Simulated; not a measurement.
# Nd2Cr2O8, r2SCAN: a self-consistent calculation at fixed positions

Program: an electronic-structure code (development build), plane waves with its own PAW datasets. The cell is a known structure type with other elements put in, at an estimated volume. It was generated, and needn't be a real material.

## Input

Lengths are in Å, energies in eV and positions fractional. Keys for the starting density, mixing and convergence are left out.

```yaml
crystal:
  lattice:
    - [-3.614356, 3.614356, 3.176791]
    - [3.614356, -3.614356, 3.176791]
    - [3.614356, 3.614356, -3.176791]
  atoms:
    - { symbol: Nd, position: [0.0, 0.0, 0.0] }
    - { symbol: Nd, position: [0.75, 0.25, 0.5] }
    - { symbol: Cr, position: [0.5, 0.5, 0.0] }
    - { symbol: Cr, position: [0.25, 0.75, 0.5] }
    - { symbol: O, position: [0.514, 0.332, 0.182] }
    - { symbol: O, position: [0.082, 0.4, 0.318] }
    - { symbol: O, position: [0.15, 0.332, 0.818] }
    - { symbol: O, position: [0.082, 0.764, 0.682] }
    - { symbol: O, position: [0.236, 0.918, 0.318] }
    - { symbol: O, position: [0.668, 0.486, 0.818] }
    - { symbol: O, position: [0.6, 0.918, 0.682] }
    - { symbol: O, position: [0.668, 0.85, 0.182] }
kpoints:
  mp_grid: { grid: [4, 4, 4], shift: [0.0, 0.0, 0.0] }
magnetization:
  spin_polarized: false
scf:
  occupations: { method: fermi_dirac }
  lower_state_search: standard
hamiltonian:
  pseudopotentials: { kind: paw }
  xc: r2scan
basis:
  ecutwfc: 500
```

## Result

- Free energy: -26011.1892 eV per cell, -2167.5991 eV per atom (its zero depends on the PAW datasets)
- Energy extrapolated to zero smearing: -26010.8055 eV per cell
- Valence electrons: 104
- k-points at the start of the run: 36 (the crystal's symmetry wasn't imposed)
- Spin: not polarised

Electrons near each atom are the smooth valence density's integral over a sphere (radii in Å: Nd 1.40, Cr 1.40, O 0.95). The spheres may overlap, only waves up to 11 Å⁻¹ are summed, and the values aren't ionic charges.

| Atom | Electrons |
|---|---|
| Nd 1 | 11.50 |
| Nd 2 | 11.50 |
| Cr 3 | 16.16 |
| Cr 4 | 16.16 |
| O 5 | 5.75 |
| O 6 | 5.75 |
| O 7 | 5.75 |
| O 8 | 5.75 |
| O 9 | 5.75 |
| O 10 | 5.75 |
| O 11 | 5.75 |
| O 12 | 5.75 |

Long-wave Fourier components of the smooth valence density, as its integral over the cell times exp(-iG·r), in electrons:

| h k l | d, Å | Re | Im |
|---|---|---|---|
| 0 1 0 | 4.772 | -3.64 | 3.64 |
| 0 1 -1 | 4.772 | -3.64 | -3.64 |
| 1 0 0 | 4.772 | -3.64 | -3.64 |
| 1 0 -1 | 4.772 | -3.64 | 3.64 |
| 1 -1 -1 | 3.614 | 43.0 | 0.00 |
| 1 -1 1 | 3.614 | 43.0 | 0.00 |
| 2 -1 0 | 2.881 | -9.85 | 9.84 |
| 2 -1 -1 | 2.881 | -9.84 | -9.84 |
| 0 1 1 | 2.881 | -9.84 | -9.84 |
| 0 1 -2 | 2.881 | -9.84 | 9.85 |
| 1 0 1 | 2.881 | -9.85 | 9.84 |
| 1 0 -2 | 2.881 | -9.84 | -9.84 |
| 1 -2 0 | 2.881 | -9.84 | 9.84 |
| 1 -2 1 | 2.881 | -9.84 | -9.85 |

This state isn't known to be the ground state.
